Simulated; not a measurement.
# In2Ho4, LDA: a self-consistent calculation at fixed positions

Program: an electronic-structure code (development build), plane waves with its own PAW datasets. The cell is strained, with displaced atoms. It was generated, and needn't be a real material.

## Input

Lengths are in Å, energies in eV and positions fractional. Keys for the starting density, mixing and convergence are left out.

```yaml
crystal:
  lattice:
    - [2.805426, 4.663832, -0.131492]
    - [-2.621139, 4.557433, -0.143289]
    - [0.014752, -0.198396, 6.563912]
  atoms:
    - { symbol: In, position: [0.313419, 0.368421, 0.278861] }
    - { symbol: In, position: [0.673542, 0.712368, 0.718313] }
    - { symbol: Ho, position: [0.932871, 0.100099, 0.999843] }
    - { symbol: Ho, position: [0.038597, 0.974468, 0.527625] }
    - { symbol: Ho, position: [0.290157, 0.350419, 0.765653] }
    - { symbol: Ho, position: [0.739364, 0.701453, 0.269718] }
kpoints:
  mp_grid: { grid: [4, 4, 3], shift: [0.5, 0.5, 0.0] }
magnetization:
  spin_polarized: false
scf:
  occupations: { method: methfessel_paxton, width: 0.0229 }
  lower_state_search: "off"
hamiltonian:
  pseudopotentials: { kind: paw }
  xc: lda
basis:
  ecutwfc: 420
```

## Result

- Free energy: -55305.2579 eV per cell, -9217.5430 eV per atom (its zero depends on the PAW datasets)
- Energy extrapolated to zero smearing: -55305.2563 eV per cell
- Valence electrons: 110
- k-points at the start of the run: 24
- Spin: not polarised

Electrons near each atom are the smooth valence density's integral over a sphere (radii in Å: In 1.40, Ho 1.40). The spheres may overlap, only waves up to 11 Å⁻¹ are summed, and the values aren't ionic charges.

| Atom | Electrons |
|---|---|
| In 1 | 11.63 |
| In 2 | 11.65 |
| Ho 3 | 19.01 |
| Ho 4 | 19.06 |
| Ho 5 | 19.05 |
| Ho 6 | 19.09 |

Long-wave Fourier components of the smooth valence density, as its integral over the cell times exp(-iG·r), in electrons:

| h k l | d, Å | Re | Im |
|---|---|---|---|
| 0 0 1 | 6.555 | -4.56 | 3.29 |
| 1 0 0 | 4.756 | 18.2 | 3.05 |
| 1 1 0 | 4.602 | -4.99 | 4.66 |
| 0 1 0 | 4.593 | 6.12 | -2.37 |
| 1 0 -1 | 3.897 | -14.6 | 7.54 |
| 1 1 -1 | 3.877 | 6.15 | -4.70 |
| 0 1 -1 | 3.825 | -13.0 | -17.5 |
| 1 0 1 | 3.803 | 15.5 | 5.70 |
| 0 1 1 | 3.701 | 10.2 | -12.9 |
| 1 1 1 | 3.664 | -0.55 | 3.79 |
| 0 0 2 | 3.277 | -15.3 | 1.19 |
| 1 1 -2 | 2.749 | 56.6 | -2.69 |
| 1 0 -2 | 2.732 | 29.6 | 7.08 |
| 2 1 0 | 2.717 | 54.4 | -9.71 |

This state isn't known to be the ground state.
